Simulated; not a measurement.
# Rh2SnV, PBE: a self-consistent calculation at fixed positions

Program: an electronic-structure code (development build), plane waves with its own PAW datasets. The cell is a known structure type with other elements put in, then strained and with its atoms displaced. It was generated, and needn't be a real material.

## Input

Lengths are in Å, energies in eV and positions fractional. Keys for the starting density, mixing and convergence are left out.

```yaml
crystal:
  lattice:
    - [0.139952, 3.263627, 3.207394]
    - [3.252881, 0.133058, 3.214288]
    - [3.193256, 3.210896, 0.192683]
  atoms:
    - { symbol: Rh, position: [0.2525, 0.246716, 0.249282] }
    - { symbol: Rh, position: [0.744863, 0.769573, 0.745762] }
    - { symbol: Sn, position: [0.988217, 0.009171, 0.0118] }
    - { symbol: V, position: [0.500022, 0.506764, 0.497497] }
kpoints:
  mp_grid: { grid: [5, 5, 5], shift: [0.0, 0.0, 0.5] }
magnetization:
  spin_polarized: false
scf:
  occupations: { method: fermi_dirac }
  lower_state_search: "off"
hamiltonian:
  pseudopotentials: { kind: paw }
  xc: pbe
basis:
  ecutwfc: 420
```

## Result

- Free energy: -21743.4046 eV per cell, -5435.8512 eV per atom (its zero depends on the PAW datasets)
- Energy extrapolated to zero smearing: -21743.2846 eV per cell
- Valence electrons: 61
- k-points at the start of the run: 63
- Spin: not polarised

Electrons near each atom are the smooth valence density's integral over a sphere (radii in Å: Rh 1.40, Sn 1.40, V 1.40). The spheres may overlap, only waves up to 11 Å⁻¹ are summed, and the values aren't ionic charges.

| Atom | Electrons |
|---|---|
| Rh 1 | 16.40 |
| Rh 2 | 16.41 |
| Sn 3 | 12.54 |
| V 4 | 12.13 |

Long-wave Fourier components of the smooth valence density, as its integral over the cell times exp(-iG·r), in electrons:

| h k l | d, Å | Re | Im |
|---|---|---|---|
| 1 1 1 | 3.812 | -0.86 | -0.28 |
| 0 1 0 | 3.604 | 1.78 | -0.23 |
| 1 0 0 | 3.593 | -0.60 | 0.69 |
| 0 0 1 | 3.511 | -0.31 | -0.83 |
| 1 0 1 | 3.166 | -5.26 | -0.41 |
| 0 1 1 | 3.148 | -5.28 | -0.56 |
| 1 1 0 | 3.106 | -5.18 | 0.73 |
| 2 1 1 | 2.284 | 28.8 | -0.39 |
| 1 2 1 | 2.283 | 28.6 | -2.42 |
| 1 1 2 | 2.258 | 28.3 | -1.05 |
| 1 -1 0 | 2.207 | 27.4 | 1.95 |
| 0 1 -1 | 2.156 | 26.6 | -1.25 |
| 1 0 -1 | 2.145 | 26.5 | 0.63 |
| 2 1 2 | 1.960 | -0.47 | -0.23 |

This state isn't known to be the ground state.
